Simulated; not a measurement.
# PbSeRh2Ga4Li2, a composed functional: a self-consistent calculation at fixed positions

Program: an electronic-structure code (development build), plane waves with its own PAW datasets. The cell is a stack of two films. It was generated, and needn't be a real material.

## Input

Lengths are in Å, energies in eV and positions fractional. Keys for the starting density, mixing and convergence are left out.

```yaml
crystal:
  lattice:
    - [4.296783, -0.172356, -0.048259]
    - [0.172356, -4.258396, -0.060953]
    - [-0.105104, 0.13275, 9.359134]
  atoms:
    - { symbol: Pb, position: [0.363598, 0.965957, 0.179182] }
    - { symbol: Se, position: [0.831698, 0.476751, 0.176751] }
    - { symbol: Rh, position: [0.166459, 0.853728, 0.592289] }
    - { symbol: Rh, position: [0.708822, 0.402362, 0.895316] }
    - { symbol: Ga, position: [0.217362, 0.36879, 0.430935] }
    - { symbol: Ga, position: [0.721698, 0.875702, 0.739177] }
    - { symbol: Ga, position: [0.69403, 0.879646, 0.419079] }
    - { symbol: Ga, position: [0.232837, 0.373207, 0.738705] }
    - { symbol: Li, position: [0.698349, 0.362827, 0.600266] }
    - { symbol: Li, position: [0.183581, 0.885142, 0.891282] }
kpoints:
  mp_grid: { grid: [4, 4, 2], shift: [0.5, 0.0, 0.0] }
magnetization:
  spin_polarized: false
scf:
  occupations: { method: fermi_dirac }
  lower_state_search: "off"
hamiltonian:
  pseudopotentials: { kind: paw }
  xc: { exchange: { rpw86: 0.65, slater: 0.35 }, correlation: pbe }
basis:
  ecutwfc: 420
```

## Result

- Free energy: -45474.7367 eV per cell, -4547.4737 eV per atom (its zero depends on the PAW datasets)
- Energy extrapolated to zero smearing: -45474.6772 eV per cell
- Valence electrons: 122
- k-points at the start of the run: 16
- Spin: not polarised

Electrons near each atom are the smooth valence density's integral over a sphere (radii in Å: Pb 1.40, Se 1.40, Rh 1.40, Ga 1.40, Li 1.40). The spheres may overlap, only waves up to 11 Å⁻¹ are summed, and the values aren't ionic charges.

| Atom | Electrons |
|---|---|
| Pb 1 | 12.04 |
| Se 2 | 14.96 |
| Rh 3 | 16.52 |
| Rh 4 | 16.22 |
| Ga 5 | 12.04 |
| Ga 6 | 12.34 |
| Ga 7 | 12.06 |
| Ga 8 | 12.31 |
| Li 9 | 3.26 |
| Li 10 | 2.95 |

Long-wave Fourier components of the smooth valence density, as its integral over the cell times exp(-iG·r), in electrons:

| h k l | d, Å | Re | Im |
|---|---|---|---|
| 0 0 1 | 9.355 | -12.3 | 10.3 |
| 0 0 2 | 4.677 | -13.3 | -3.40 |
| 1 0 0 | 4.286 | 1.14 | 4.75 |
| 0 1 0 | 4.247 | -5.15 | 2.28 |
| 1 0 -1 | 3.927 | -7.90 | 16.7 |
| 0 1 -1 | 3.907 | -13.7 | -11.5 |
| 1 0 1 | 3.866 | -2.90 | 20.2 |
| 0 1 1 | 3.828 | -14.5 | -10.7 |
| 1 0 -2 | 3.193 | 15.0 | 3.87 |
| 0 1 -2 | 3.188 | -9.97 | 9.46 |
| 1 1 0 | 3.145 | -15.8 | -7.28 |
| 1 0 2 | 3.128 | -11.6 | -12.6 |
| 0 0 3 | 3.118 | -20.3 | -7.84 |
| 0 1 2 | 3.103 | 13.0 | -7.64 |

This state isn't known to be the ground state.
